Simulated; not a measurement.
# YNaS2, a composed functional: a self-consistent calculation at fixed positions

Program: an electronic-structure code (development build), plane waves with its own PAW datasets. The cell is a known structure type with other elements put in, at an estimated volume. It was generated, and needn't be a real material.

## Input

Lengths are in Å, energies in eV and positions fractional. Keys for the starting density, mixing and convergence are left out.

```yaml
crystal:
  lattice:
    - [1.829355, 3.168533, 0.0]
    - [-1.829355, 3.168533, 0.0]
    - [-1.829355, 1.056174, 7.235153]
  atoms:
    - { symbol: "Y", position: [0.0, 0.0, 0.0] }
    - { symbol: Na, position: [0.5, 0.0, 0.5] }
    - { symbol: S, position: [0.274, 0.452, 0.822] }
    - { symbol: S, position: [0.726, 0.548, 0.178] }
kpoints:
  mp_grid: { grid: [6, 6, 3], shift: [0.0, 0.5, 0.5] }
magnetization:
  spin_polarized: false
scf:
  occupations: { method: fermi_dirac, width: 0.0736 }
  lower_state_search: "off"
hamiltonian:
  pseudopotentials: { kind: paw }
  xc:
    exchange: { pbe: { weight: 1.0, kappa: 0.964, mu: 0.2048 } }
    correlation: pbesol
basis:
  ecutwfc: 420
```

## Result

- Free energy: -7147.2718 eV per cell, -1786.8179 eV per atom (its zero depends on the PAW datasets)
- Energy extrapolated to zero smearing: -7147.2718 eV per cell
- Valence electrons: 32
- k-points at the start of the run: 33
- Spin: not polarised

Electrons near each atom are the smooth valence density's integral over a sphere (radii in Å: Y 1.40, Na 1.40, S 1.32). The spheres may overlap, only waves up to 11 Å⁻¹ are summed, and the values aren't ionic charges.

| Atom | Electrons |
|---|---|
| Y 1 | 9.43 |
| Na 2 | 8.16 |
| S 3 | 5.63 |
| S 4 | 5.63 |

Long-wave Fourier components of the smooth valence density, as its integral over the cell times exp(-iG·r), in electrons:

| h k l | d, Å | Re | Im |
|---|---|---|---|
| 0 0 1 | 7.235 | 5.80 | 0.00 |
| 0 0 2 | 3.618 | 9.02 | 0.00 |
| 0 1 1 | 3.135 | -2.10 | 0.00 |
| 1 0 0 | 3.135 | -2.10 | 0.00 |
| 1 1 0 | 3.135 | -2.10 | 0.00 |
| 0 1 0 | 3.042 | 6.76 | 0.00 |
| 1 0 -1 | 3.042 | 6.76 | 0.00 |
| 1 1 1 | 3.042 | 6.76 | 0.00 |
| 1 0 1 | 2.736 | 14.9 | 0.00 |
| 1 1 -1 | 2.736 | 14.9 | 0.00 |
| 0 1 2 | 2.736 | 14.9 | 0.00 |
| 0 1 -1 | 2.559 | -4.53 | 0.00 |
| 1 0 -2 | 2.559 | -4.53 | 0.00 |
| 1 1 2 | 2.559 | -4.53 | 0.00 |

This state isn't known to be the ground state.
